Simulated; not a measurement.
# Ce3Au, a composed functional: a self-consistent calculation at fixed positions

Program: an electronic-structure code (development build), plane waves with its own PAW datasets. The cell is a known structure type with other elements put in, at an estimated volume. It was generated, and needn't be a real material.

## Input

Lengths are in Å, energies in eV and positions fractional. Keys for the starting density, mixing and convergence are left out.

```yaml
crystal:
  lattice:
    - [5.362712, 0.0, 0.0]
    - [0.0, 5.362712, 0.0]
    - [0.0, 0.0, 5.362712]
  atoms:
    - { symbol: Ce, position: [0.0, 0.5, 0.5] }
    - { symbol: Ce, position: [0.5, 0.0, 0.5] }
    - { symbol: Ce, position: [0.5, 0.5, 0.0] }
    - { symbol: Au, position: [0.0, 0.0, 0.0] }
kpoints:
  mp_grid: { grid: [2, 2, 2], shift: [0, 0, 0] }
magnetization:
  spin_polarized: false
scf:
  occupations: { method: fermi_dirac, width: 0.0184 }
hamiltonian:
  pseudopotentials: { kind: paw }
  xc: { exchange: pbe, correlation: pbe, exx: { coeff: 0.128 } }
basis:
  ecutwfc: 420
```

## Result

The hybrid ran on the mesh above. Its free energy and density were then corrected to a 4×4×4 mesh, by adding the change that a PBE run showed between the two meshes.

- Free energy: -32876.1250 eV per cell, -8219.0313 eV per atom (its zero depends on the PAW datasets)
- Valence electrons: 55
- Spin: not polarised

Electrons near each atom are the smooth valence density's integral over a sphere (radii in Å: Ce 1.40, Au 1.40). The spheres may overlap, only waves up to 11 Å⁻¹ are summed, and the values aren't ionic charges.

| Atom | Electrons |
|---|---|
| Ce 1 | 9.20 |
| Ce 2 | 9.20 |
| Ce 3 | 9.20 |
| Au 4 | 17.62 |

Long-wave Fourier components of the smooth valence density, as its integral over the cell times exp(-iG·r), in electrons:

| h k l | d, Å | Re | Im |
|---|---|---|---|
| 0 0 1 | 5.363 | 7.73 | 0.00 |
| 0 1 0 | 5.363 | 7.73 | 0.00 |
| 1 0 0 | 5.363 | 7.73 | 0.00 |
| 0 1 1 | 3.792 | 7.89 | 0.00 |
| 0 1 -1 | 3.792 | 7.87 | 0.00 |
| 1 0 1 | 3.792 | 7.87 | 0.00 |
| 1 0 -1 | 3.792 | 7.89 | 0.00 |
| 1 1 0 | 3.792 | 7.89 | 0.00 |
| 1 -1 0 | 3.792 | 7.87 | 0.00 |
| 1 1 1 | 3.096 | 26.3 | 0.00 |
| 1 1 -1 | 3.096 | 26.3 | 0.00 |
| 1 -1 1 | 3.096 | 26.3 | 0.00 |
| 1 -1 -1 | 3.096 | 26.3 | 0.00 |
| 0 0 2 | 2.681 | 21.3 | 0.00 |

A later search on this cell and these settings reached a state 38 meV per atom lower, so the state above isn't the ground state.
